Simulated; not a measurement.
# Ag2Be4Ga2S8, r2SCAN: a self-consistent calculation at fixed positions

Program: an electronic-structure code (development build), plane waves with its own PAW datasets. The cell is a known structure type with other elements put in, then strained and with its atoms displaced. It was generated, and needn't be a real material.

## Input

Lengths are in Å, energies in eV and positions fractional. Keys for the starting density, mixing and convergence are left out.

```yaml
crystal:
  lattice:
    - [7.681986, 0.154385, 0.016286]
    - [0.131623, 6.430073, -0.064258]
    - [0.013208, -0.061128, 6.339024]
  atoms:
    - { symbol: Ag, position: [0.014423, 0.341275, 0.516428] }
    - { symbol: Ag, position: [0.500808, 0.667357, 0.026393] }
    - { symbol: Be, position: [0.266921, 0.827656, 0.513731] }
    - { symbol: Be, position: [0.238031, 0.176732, 0.008637] }
    - { symbol: Be, position: [0.752862, 0.83221, 0.514387] }
    - { symbol: Be, position: [0.752255, 0.156718, 0.997765] }
    - { symbol: Ga, position: [0.510345, 0.340808, 0.499484] }
    - { symbol: Ga, position: [0.985217, 0.672743, 0.022107] }
    - { symbol: S, position: [0.272752, 0.180863, 0.403782] }
    - { symbol: S, position: [0.240371, 0.827947, 0.90214] }
    - { symbol: S, position: [0.732388, 0.171844, 0.405888] }
    - { symbol: S, position: [0.777701, 0.833079, 0.894435] }
    - { symbol: S, position: [0.000197, 0.680748, 0.365774] }
    - { symbol: S, position: [0.496781, 0.330252, 0.860328] }
    - { symbol: S, position: [0.500632, 0.619707, 0.391928] }
    - { symbol: S, position: [0.99004, 0.368957, 0.897301] }
kpoints:
  mp_grid: { grid: [3, 3, 3], shift: [0.0, 0.5, 0.5] }
magnetization:
  spin_polarized: false
scf:
  occupations: { method: cold, width: 0.1029 }
  lower_state_search: "off"
hamiltonian:
  pseudopotentials: { kind: paw }
  xc: r2scan
basis:
  ecutwfc: 500
```

## Result

- Free energy: -30416.1421 eV per cell, -1901.0089 eV per atom (its zero depends on the PAW datasets)
- Energy extrapolated to zero smearing: -30416.1421 eV per cell
- Valence electrons: 120
- k-points at the start of the run: 14
- Spin: not polarised

Electrons near each atom are the smooth valence density's integral over a sphere (radii in Å: Ag 1.40, Be 1.31, Ga 1.40, S 1.32). The spheres may overlap, only waves up to 11 Å⁻¹ are summed, and the values aren't ionic charges.

| Atom | Electrons |
|---|---|
| Ag 1 | 18.30 |
| Ag 2 | 18.31 |
| Be 3 | 1.36 |
| Be 4 | 1.37 |
| Be 5 | 1.43 |
| Be 6 | 1.46 |
| Ga 7 | 13.14 |
| Ga 8 | 12.87 |
| S 9 | 5.50 |
| S 10 | 5.42 |
| S 11 | 5.53 |
| S 12 | 5.60 |
| S 13 | 5.49 |
| S 14 | 5.42 |
| S 15 | 5.76 |
| S 16 | 5.55 |

Long-wave Fourier components of the smooth valence density, as its integral over the cell times exp(-iG·r), in electrons:

| h k l | d, Å | Re | Im |
|---|---|---|---|
| 1 0 0 | 7.677 | -0.24 | 0.54 |
| 0 1 0 | 6.425 | -29.1 | 0.64 |
| 0 0 1 | 6.338 | -0.51 | -2.20 |
| 1 1 0 | 5.029 | -0.86 | -4.97 |
| 1 0 1 | 4.899 | -6.92 | 4.52 |
| 1 0 -1 | 4.876 | -6.89 | -1.05 |
| 1 -1 0 | 4.832 | 2.11 | 5.29 |
| 0 1 -1 | 4.557 | -3.63 | 42.7 |
| 0 1 1 | 4.468 | 7.21 | 45.4 |
| 1 1 -1 | 3.963 | 3.39 | -0.18 |
| 1 1 1 | 3.916 | 4.07 | -2.90 |
| 1 -1 1 | 3.876 | 3.19 | -2.20 |
| 2 0 0 | 3.839 | 46.5 | -0.51 |
| 1 -1 -1 | 3.810 | 4.38 | 1.07 |

This state isn't known to be the ground state.
